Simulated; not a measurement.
# CdGe2Te4, PBE: a self-consistent calculation at fixed positions

Program: an electronic-structure code (development build), plane waves with its own PAW datasets. The cell is a known structure type with other elements put in, at an estimated volume. It was generated, and needn't be a real material.

## Input

Lengths are in Å, energies in eV and positions fractional. Keys for the starting density, mixing and convergence are left out.

```yaml
crystal:
  lattice:
    - [0.0, 6.126524, 0.0]
    - [6.126524, 0.0, 0.0]
    - [3.063262, 3.063262, -6.122081]
  atoms:
    - { symbol: Cd, position: [0.0, 0.0, 0.0] }
    - { symbol: Ge, position: [0.5, 0.5, 0.0] }
    - { symbol: Ge, position: [0.75, 0.25, 0.5] }
    - { symbol: Te, position: [0.37, 0.39, 0.74] }
    - { symbol: Te, position: [0.61, 0.11, 0.26] }
    - { symbol: Te, position: [0.89, 0.87, 0.74] }
    - { symbol: Te, position: [0.13, 0.63, 0.26] }
kpoints:
  mp_grid: { grid: [4, 4, 3], shift: [0.5, 0.5, 0.0] }
magnetization:
  spin_polarized: false
scf:
  occupations: { method: fermi_dirac }
  lower_state_search: "off"
hamiltonian:
  pseudopotentials: { kind: paw }
  xc: pbe
basis:
  ecutwfc: 420
```

## Result

- Free energy: -44764.1475 eV per cell, -6394.8782 eV per atom (its zero depends on the PAW datasets)
- Energy extrapolated to zero smearing: -44764.0676 eV per cell
- Valence electrons: 112
- k-points at the start of the run: 24
- Spin: not polarised

Electrons near each atom are the smooth valence density's integral over a sphere (radii in Å: Cd 1.40, Ge 1.40, Te 1.40). The spheres may overlap, only waves up to 11 Å⁻¹ are summed, and the values aren't ionic charges.

| Atom | Electrons |
|---|---|
| Cd 1 | 18.93 |
| Ge 2 | 12.78 |
| Ge 3 | 12.78 |
| Te 4 | 14.17 |
| Te 5 | 14.17 |
| Te 6 | 14.17 |
| Te 7 | 14.16 |

Long-wave Fourier components of the smooth valence density, as its integral over the cell times exp(-iG·r), in electrons:

| h k l | d, Å | Re | Im |
|---|---|---|---|
| 0 0 1 | 6.122 | 14.4 | 0.00 |
| 0 1 0 | 5.479 | 5.26 | -9.68 |
| 0 1 1 | 5.479 | 5.26 | 9.68 |
| 1 0 0 | 5.479 | 5.26 | 9.68 |
| 1 0 1 | 5.479 | 5.27 | -9.68 |
| 1 1 1 | 4.332 | 15.9 | 0.00 |
| 1 -1 0 | 4.332 | 15.9 | 0.00 |
| 1 1 0 | 3.536 | 35.8 | 42.5 |
| 1 1 2 | 3.536 | 35.8 | -42.5 |
| 1 -1 1 | 3.536 | 35.8 | 42.5 |
| 1 -1 -1 | 3.536 | 35.8 | -42.5 |
| 0 1 2 | 3.397 | 4.28 | -11.8 |
| 0 1 -1 | 3.397 | 4.28 | 11.8 |
| 1 0 2 | 3.397 | 4.28 | 11.8 |

This state isn't known to be the ground state.
